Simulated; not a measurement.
# Fe2Rb2S4, a composed functional: a self-consistent calculation at fixed positions

Program: an electronic-structure code (development build), plane waves with its own PAW datasets. The cell is strained, with displaced atoms. It was generated, and needn't be a real material.

## Input

Lengths are in Å, energies in eV and positions fractional. Keys for the starting density, mixing and convergence are left out.

```yaml
crystal:
  lattice:
    - [3.611182, 6.130737, -0.20538]
    - [3.508843, -6.067693, -0.025276]
    - [2.165884, 0.095089, -5.043256]
  atoms:
    - { symbol: Fe, position: [0.017157, 0.023111, 0.744806] }
    - { symbol: Fe, position: [0.998337, 0.000744, 0.263751] }
    - { symbol: Rb, position: [0.372822, 0.665197, 0.721176] }
    - { symbol: Rb, position: [0.653267, 0.37811, 0.257402] }
    - { symbol: S, position: [0.312435, 0.105097, 0.893893] }
    - { symbol: S, position: [0.915594, 0.688277, 0.601647] }
    - { symbol: S, position: [0.703065, 0.843215, 0.095817] }
    - { symbol: S, position: [0.04751, 0.277868, 0.429871] }
kpoints:
  mp_grid: { grid: [2, 2, 2], shift: [0, 0, 0] }
magnetization:
  spin_polarized: false
scf:
  occupations: { method: methfessel_paxton, width: 0.0348 }
hamiltonian:
  pseudopotentials: { kind: paw }
  xc:
    exchange: pbe
    correlation: pbe
    exx: { coeff: 0.262, omega: 0.272 }
basis:
  ecutwfc: 420
```

## Result

The hybrid ran on the mesh above. Its free energy and density were then corrected to a 3×3×4 mesh, by adding the change that a PBE run showed between the two meshes.

- Free energy: -19109.9861 eV per cell, -2388.7483 eV per atom (its zero depends on the PAW datasets)
- Valence electrons: 74
- k-points at the start of the run: 8
- Spin: not polarised

Electrons near each atom are the smooth valence density's integral over a sphere (radii in Å: Fe 1.40, Rb 1.40, S 1.32). The spheres may overlap, only waves up to 11 Å⁻¹ are summed, and the values aren't ionic charges.

| Atom | Electrons |
|---|---|
| Fe 1 | 16.02 |
| Fe 2 | 15.80 |
| Rb 3 | 7.46 |
| Rb 4 | 7.48 |
| S 5 | 5.29 |
| S 6 | 5.26 |
| S 7 | 5.41 |
| S 8 | 5.43 |

Long-wave Fourier components of the smooth valence density, as its integral over the cell times exp(-iG·r), in electrons:

| h k l | d, Å | Re | Im |
|---|---|---|---|
| 1 -1 0 | 6.096 | 31.9 | -0.46 |
| 1 0 0 | 5.711 | 25.3 | 0.57 |
| 0 1 0 | 5.694 | 23.9 | -0.11 |
| 0 0 1 | 4.969 | -3.59 | 0.97 |
| 1 0 1 | 4.781 | 4.24 | -0.32 |
| 0 1 1 | 4.669 | -2.32 | 2.14 |
| 1 -1 1 | 3.908 | -2.52 | -2.66 |
| 1 -1 -1 | 3.797 | 3.78 | -0.42 |
| 1 1 1 | 3.456 | -1.50 | -0.46 |
| 2 -1 0 | 3.444 | 30.0 | 1.35 |
| 1 -2 0 | 3.433 | 32.0 | 2.60 |
| 2 -1 1 | 3.237 | -1.20 | 1.04 |
| 1 1 0 | 3.226 | 23.2 | -6.24 |
| 0 1 -1 | 3.214 | 9.37 | -0.43 |

This state isn't known to be the ground state.
